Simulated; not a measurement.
# Nb5Y2O9, PBE: a self-consistent calculation at fixed positions

Program: an electronic-structure code (development build), plane waves with its own PAW datasets. The cell is a known structure type with other elements put in, then strained and with its atoms displaced. It was generated, and needn't be a real material.

## Input

Lengths are in Å, energies in eV and positions fractional. Keys for the starting density, mixing and convergence are left out.

```yaml
crystal:
  lattice:
    - [4.178729, 0.023642, 0.02835]
    - [0.023642, 4.148254, 0.015191]
    - [0.082456, 0.044184, 12.269249]
  atoms:
    - { symbol: Nb, position: [0.997227, 0.505604, 0.500233] }
    - { symbol: Nb, position: [0.507043, 0.00494, 0.500422] }
    - { symbol: Nb, position: [0.504909, 0.499649, 0.334472] }
    - { symbol: Nb, position: [0.50908, 0.49844, 0.660488] }
    - { symbol: Nb, position: [0.49711, 0.505093, 0.002825] }
    - { symbol: "Y", position: [0.002063, 0.00436, 0.167651] }
    - { symbol: "Y", position: [0.998877, 0.998801, 0.833107] }
    - { symbol: O, position: [0.985953, 0.004041, 0.499879] }
    - { symbol: O, position: [0.006285, 0.502751, 0.321033] }
    - { symbol: O, position: [0.504317, 0.010658, 0.326212] }
    - { symbol: O, position: [0.995821, 0.50623, 0.67633] }
    - { symbol: O, position: [0.506219, 0.995883, 0.673171] }
    - { symbol: O, position: [0.496753, 0.507419, 0.158628] }
    - { symbol: O, position: [0.500037, 0.509018, 0.840757] }
    - { symbol: O, position: [0.989645, 0.499596, 0.002543] }
    - { symbol: O, position: [0.492211, 0.007654, 0.002732] }
kpoints:
  mp_grid: { grid: [4, 4, 2], shift: [0.0, 0.0, 0.0] }
magnetization:
  spin_polarized: false
scf:
  occupations: { method: fermi_dirac }
  lower_state_search: "off"
hamiltonian:
  pseudopotentials: { kind: paw }
  xc: pbe
basis:
  ecutwfc: 420
```

## Result

- Free energy: -35579.7446 eV per cell, -2223.7340 eV per atom (its zero depends on the PAW datasets)
- Energy extrapolated to zero smearing: -35579.6242 eV per cell
- Valence electrons: 141
- k-points at the start of the run: 20
- Spin: not polarised

Electrons near each atom are the smooth valence density's integral over a sphere (radii in Å: Nb 1.40, Y 1.40, O 0.95). The spheres may overlap, only waves up to 11 Å⁻¹ are summed, and the values aren't ionic charges.

| Atom | Electrons |
|---|---|
| Nb 1 | 11.76 |
| Nb 2 | 11.83 |
| Nb 3 | 11.76 |
| Nb 4 | 11.76 |
| Nb 5 | 11.99 |
| Y 6 | 8.59 |
| Y 7 | 8.57 |
| O 8 | 5.83 |
| O 9 | 5.72 |
| O 10 | 5.75 |
| O 11 | 5.73 |
| O 12 | 5.75 |
| O 13 | 5.73 |
| O 14 | 5.67 |
| O 15 | 5.67 |
| O 16 | 5.68 |

Long-wave Fourier components of the smooth valence density, as its integral over the cell times exp(-iG·r), in electrons:

| h k l | d, Å | Re | Im |
|---|---|---|---|
| 0 0 1 | 12.268 | -13.5 | -0.64 |
| 0 0 2 | 6.134 | 12.9 | -1.27 |
| 1 0 0 | 4.178 | -18.5 | 1.87 |
| 0 1 0 | 4.148 | -18.5 | 0.31 |
| 0 0 3 | 4.089 | 9.93 | 0.31 |
| 1 0 1 | 3.971 | -3.72 | -1.47 |
| 1 0 -1 | 3.939 | -2.21 | -1.91 |
| 0 1 1 | 3.938 | -4.15 | 0.65 |
| 0 1 -1 | 3.921 | -2.72 | 0.06 |
| 1 0 2 | 3.475 | 1.71 | 0.95 |
| 0 1 2 | 3.448 | 2.45 | 0.33 |
| 1 0 -2 | 3.432 | 1.15 | -0.01 |
| 0 1 -2 | 3.425 | 2.11 | -0.82 |
| 0 0 4 | 3.067 | 10.2 | -1.84 |

This state isn't known to be the ground state.
